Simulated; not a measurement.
# O, r2SCAN: a self-consistent calculation at fixed positions

Program: an electronic-structure code (development build), plane waves with its own PAW datasets. The system is an isolated atom, molecule or cluster in a periodic box.

## Input

Lengths are in Å, energies in eV and positions fractional. Keys for the starting density, mixing and convergence are left out.

```yaml
crystal:
  lattice:
    - [8.734755, 0.0, 0.0]
    - [0.0, 9.204853, 0.0]
    - [0.0, 0.0, 8.361698]
  atoms:
    - { symbol: O, position: [0.598657, 0.232095, 0.250232] }
kpoints:
  mp_grid: { grid: [1, 1, 1], shift: [0.0, 0.0, 0.0] }
magnetization:
  spin_polarized: false
scf:
  occupations: { method: fermi_dirac }
  lower_state_search: "off"
hamiltonian:
  pseudopotentials: { kind: paw }
  xc: r2scan
basis:
  ecutwfc: 500
```

## Result

- Free energy: -560.6441 eV per cell, -560.6441 eV per atom (its zero depends on the PAW datasets)
- Energy extrapolated to zero smearing: -560.4532 eV per cell
- Valence electrons: 6
- k-points at the start of the run: 1
- Spin: not polarised

Electrons near each atom are the smooth valence density's integral over a sphere (radii in Å: O 0.95). The spheres may overlap, only waves up to 11 Å⁻¹ are summed, and the values aren't ionic charges.

| Atom | Electrons |
|---|---|
| O 1 | 5.02 |

Long-wave Fourier components of the smooth valence density, as its integral over the cell times exp(-iG·r), in electrons:

| h k l | d, Å | Re | Im |
|---|---|---|---|
| 0 1 0 | 9.205 | 0.65 | -5.72 |
| 1 0 0 | 8.735 | -4.66 | 3.33 |
| 0 0 1 | 8.362 | -0.01 | -5.71 |
| 1 1 0 | 6.336 | 2.67 | 4.81 |
| 1 -1 0 | 6.336 | -3.68 | -4.09 |
| 0 1 1 | 6.189 | -5.45 | -0.61 |
| 0 1 -1 | 6.189 | 5.45 | 0.62 |
| 1 0 1 | 6.040 | 3.18 | 4.44 |
| 1 0 -1 | 6.040 | -3.16 | -4.44 |
| 1 1 1 | 5.050 | 4.58 | -2.56 |
| 1 1 -1 | 5.050 | -4.59 | 2.54 |
| 1 -1 1 | 5.050 | -3.90 | 3.51 |
| 1 -1 -1 | 5.050 | 3.91 | -3.50 |
| 0 2 0 | 4.602 | -4.98 | -1.14 |

This state isn't known to be the ground state.
